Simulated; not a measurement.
# K2H8Al2, a composed functional: a self-consistent calculation at fixed positions

Program: an electronic-structure code (development build), plane waves with its own PAW datasets. The cell matches entry 1533793 of the Crystallography Open Database, at 1.017 times its volume per atom.

## Input

Lengths are in Å, energies in eV and positions fractional. Keys for the starting density, mixing and convergence are left out.

```yaml
crystal:
  lattice:
    - [0.0, 5.472028, 0.0]
    - [5.472028, 0.0, 0.0]
    - [2.736014, 2.736014, -6.36543]
  atoms:
    - { symbol: K, position: [0.375, 0.125, 0.75] }
    - { symbol: K, position: [0.625, 0.875, 0.25] }
    - { symbol: H, position: [0.8952, 0.7999, 0.9182] }
    - { symbol: H, position: [0.2999, 0.1866, 0.4182] }
    - { symbol: H, position: [0.6866, 0.2819, 0.9182] }
    - { symbol: H, position: [0.7819, 0.3952, 0.4182] }
    - { symbol: H, position: [0.1048, 0.2001, 0.0818] }
    - { symbol: H, position: [0.7001, 0.8134, 0.5818] }
    - { symbol: H, position: [0.3134, 0.7181, 0.0818] }
    - { symbol: H, position: [0.2181, 0.6048, 0.5818] }
    - { symbol: Al, position: [0.875, 0.625, 0.75] }
    - { symbol: Al, position: [0.125, 0.375, 0.25] }
kpoints:
  mp_grid: { grid: [4, 4, 3], shift: [0.5, 0.5, 0.0] }
magnetization:
  spin_polarized: false
scf:
  occupations: { method: fermi_dirac }
  lower_state_search: "off"
hamiltonian:
  pseudopotentials: { kind: paw }
  xc: { exchange: pbe, correlation: pbe }
basis:
  ecutwfc: 420
```

## Result

- Free energy: -4278.0797 eV per cell, -356.5066 eV per atom (its zero depends on the PAW datasets)
- Energy extrapolated to zero smearing: -4278.0797 eV per cell
- Valence electrons: 32
- k-points at the start of the run: 24
- Spin: not polarised

Electrons near each atom are the smooth valence density's integral over a sphere (radii in Å: K 1.40, H 0.66, Al 1.40). The spheres may overlap, only waves up to 11 Å⁻¹ are summed, and the values aren't ionic charges.

| Atom | Electrons |
|---|---|
| K 1 | 7.84 |
| K 2 | 7.84 |
| H 3 | 0.62 |
| H 4 | 0.62 |
| H 5 | 0.62 |
| H 6 | 0.62 |
| H 7 | 0.62 |
| H 8 | 0.62 |
| H 9 | 0.62 |
| H 10 | 0.62 |
| Al 11 | 1.88 |
| Al 12 | 1.88 |

Long-wave Fourier components of the smooth valence density, as its integral over the cell times exp(-iG·r), in electrons:

| h k l | d, Å | Re | Im |
|---|---|---|---|
| 0 1 0 | 5.027 | 7.07 | 0.00 |
| 0 1 1 | 5.027 | 7.07 | 0.00 |
| 1 0 0 | 5.027 | -7.07 | 0.00 |
| 1 0 1 | 5.027 | 7.07 | 0.00 |
| 0 1 2 | 3.353 | -4.96 | 0.00 |
| 0 1 -1 | 3.353 | -4.96 | 0.00 |
| 1 0 2 | 3.353 | 4.96 | 0.00 |
| 1 0 -1 | 3.353 | -4.96 | 0.00 |
| 1 1 0 | 3.306 | -12.1 | 0.00 |
| 1 1 2 | 3.306 | 12.1 | 0.00 |
| 1 -1 1 | 3.306 | 12.1 | 0.00 |
| 1 -1 -1 | 3.306 | -12.1 | 0.00 |
| 0 0 2 | 3.183 | -8.63 | 0.00 |
| 0 2 1 | 2.736 | 7.74 | 0.00 |

This state isn't known to be the ground state.
